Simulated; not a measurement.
# Hg4Se4, a composed functional: a self-consistent calculation at fixed positions

Program: an electronic-structure code (development build), plane waves with its own PAW datasets. The cell is strained, with displaced atoms. It was generated, and needn't be a real material.

## Input

Lengths are in Å, energies in eV and positions fractional. Keys for the starting density, mixing and convergence are left out.

```yaml
crystal:
  lattice:
    - [-3.110855, 5.977443, 3.072357]
    - [2.755556, -3.220352, 6.252675]
    - [2.999441, 3.039259, -0.212489]
  atoms:
    - { symbol: Hg, position: [0.026844, 0.981067, 0.986733] }
    - { symbol: Hg, position: [0.001454, 0.498211, 0.518835] }
    - { symbol: Hg, position: [0.503418, 0.742475, 0.749611] }
    - { symbol: Hg, position: [0.477822, 0.25325, 0.234657] }
    - { symbol: Se, position: [0.11233, 0.173775, 0.447464] }
    - { symbol: Se, position: [0.115615, 0.688685, 0.975442] }
    - { symbol: Se, position: [0.606374, 0.944415, 0.246478] }
    - { symbol: Se, position: [0.627449, 0.454399, 0.663797] }
kpoints:
  mp_grid: { grid: [3, 3, 5], shift: [0.0, 0.5, 0.0] }
magnetization:
  spin_polarized: false
scf:
  occupations: { method: fermi_dirac }
  lower_state_search: "off"
hamiltonian:
  pseudopotentials: { kind: paw }
  xc: { exchange: { slater: 0.83, rpw86: 0.17 }, correlation: pbe }
basis:
  ecutwfc: 420
```

## Result

- Free energy: -75516.9260 eV per cell, -9439.6157 eV per atom (its zero depends on the PAW datasets)
- Energy extrapolated to zero smearing: -75516.9185 eV per cell
- Valence electrons: 144
- k-points at the start of the run: 23
- Spin: not polarised

Electrons near each atom are the smooth valence density's integral over a sphere (radii in Å: Hg 1.40, Se 1.40). The spheres may overlap, only waves up to 11 Å⁻¹ are summed, and the values aren't ionic charges.

| Atom | Electrons |
|---|---|
| Hg 1 | 18.67 |
| Hg 2 | 18.60 |
| Hg 3 | 18.65 |
| Hg 4 | 18.57 |
| Se 5 | 15.02 |
| Se 6 | 15.10 |
| Se 7 | 14.90 |
| Se 8 | 15.02 |

Long-wave Fourier components of the smooth valence density, as its integral over the cell times exp(-iG·r), in electrons:

| h k l | d, Å | Re | Im |
|---|---|---|---|
| 0 1 0 | 7.454 | -0.37 | 3.44 |
| 1 0 0 | 7.088 | 0.26 | -4.93 |
| 1 -1 0 | 5.526 | 2.73 | -5.72 |
| 1 1 0 | 4.819 | -1.15 | -3.79 |
| 0 0 1 | 4.125 | -4.29 | -0.91 |
| 1 0 1 | 4.027 | -0.48 | -4.08 |
| 1 -1 1 | 3.748 | -2.54 | -5.64 |
| 0 2 0 | 3.727 | 3.49 | -1.06 |
| 0 1 -1 | 3.689 | 51.9 | 48.6 |
| 2 0 0 | 3.544 | 60.5 | -48.7 |
| 0 1 1 | 3.534 | -1.96 | -1.16 |
| 1 -2 0 | 3.501 | 49.8 | 41.8 |
| 2 -1 0 | 3.384 | -4.55 | -7.23 |
| 1 1 1 | 3.369 | 57.9 | 47.8 |

This state isn't known to be the ground state.
